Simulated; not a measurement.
# Au4B4Cl2, a composed functional: a self-consistent calculation at fixed positions

Program: an electronic-structure code (development build), plane waves with its own PAW datasets. The cell is a known structure type with other elements put in, at an estimated volume, with no exact symmetry. It was generated, and needn't be a real material.

## Input

Lengths are in Å, energies in eV and positions fractional. Keys for the starting density, mixing and convergence are left out.

```yaml
crystal:
  lattice:
    - [0.07319237, 5.05558446, 3.10756695]
    - [0.00484349, -5.04598814, 3.09213688]
    - [5.72359983, 0.0352342, -3.02636086]
  atoms:
    - { symbol: Au, position: [0.734198, 0.491907, 0.976148] }
    - { symbol: Au, position: [0.994027, 0.775155, 0.531536] }
    - { symbol: Au, position: [0.266833, 0.513215, 0.013261] }
    - { symbol: Au, position: [0.000551, 0.316566, 0.526857] }
    - { symbol: B, position: [0.711602, 0.793777, 0.253043] }
    - { symbol: B, position: [0.065949, 0.505504, 0.265247] }
    - { symbol: B, position: [0.281412, 0.205305, 0.733566] }
    - { symbol: B, position: [0.922889, 0.544742, 0.771238] }
    - { symbol: Cl, position: [0.357682, 0.164894, 0.259959] }
    - { symbol: Cl, position: [0.631084, 0.851249, 0.727944] }
kpoints:
  mp_grid: { grid: [4, 4, 3], shift: [0.0, 0.5, 0.0] }
magnetization:
  spin_polarized: false
scf:
  occupations: { method: fermi_dirac }
  lower_state_search: "off"
hamiltonian:
  pseudopotentials: { kind: paw }
  xc: { exchange: r2scan, correlation: pbe }
basis:
  ecutwfc: 500
```

## Result

- Free energy: -55431.6893 eV per cell, -5543.1689 eV per atom (its zero depends on the PAW datasets)
- Energy extrapolated to zero smearing: -55431.6433 eV per cell
- Valence electrons: 102
- k-points at the start of the run: 24
- Spin: not polarised

Electrons near each atom are the smooth valence density's integral over a sphere (radii in Å: Au 1.40, B 1.15, Cl 1.28). The spheres may overlap, only waves up to 11 Å⁻¹ are summed, and the values aren't ionic charges.

| Atom | Electrons |
|---|---|
| Au 1 | 18.12 |
| Au 2 | 18.02 |
| Au 3 | 17.96 |
| Au 4 | 17.97 |
| B 5 | 2.41 |
| B 6 | 2.46 |
| B 7 | 2.56 |
| B 8 | 2.92 |
| Cl 9 | 6.14 |
| Cl 10 | 6.15 |

Long-wave Fourier components of the smooth valence density, as its integral over the cell times exp(-iG·r), in electrons:

| h k l | d, Å | Re | Im |
|---|---|---|---|
| 0 0 1 | 5.761 | -1.05 | 7.00 |
| 1 -1 0 | 5.050 | 0.99 | -1.36 |
| 1 0 0 | 4.860 | 23.5 | 0.33 |
| 0 1 0 | 4.824 | -31.6 | 1.96 |
| 0 1 -1 | 4.771 | -21.6 | 0.52 |
| 1 0 -1 | 4.756 | -22.9 | -5.83 |
| 1 -1 1 | 3.824 | 1.78 | -0.28 |
| 1 -1 -1 | 3.772 | 5.04 | 1.19 |
| 1 0 1 | 3.151 | -32.9 | 3.78 |
| 0 1 1 | 3.127 | -25.7 | -1.40 |
| 1 1 -1 | 3.099 | 4.03 | -0.39 |
| 0 1 -2 | 3.084 | -30.2 | 2.61 |
| 1 0 -2 | 3.066 | 27.4 | 7.89 |
| 2 -1 0 | 2.886 | 11.8 | -1.61 |

This state isn't known to be the ground state.
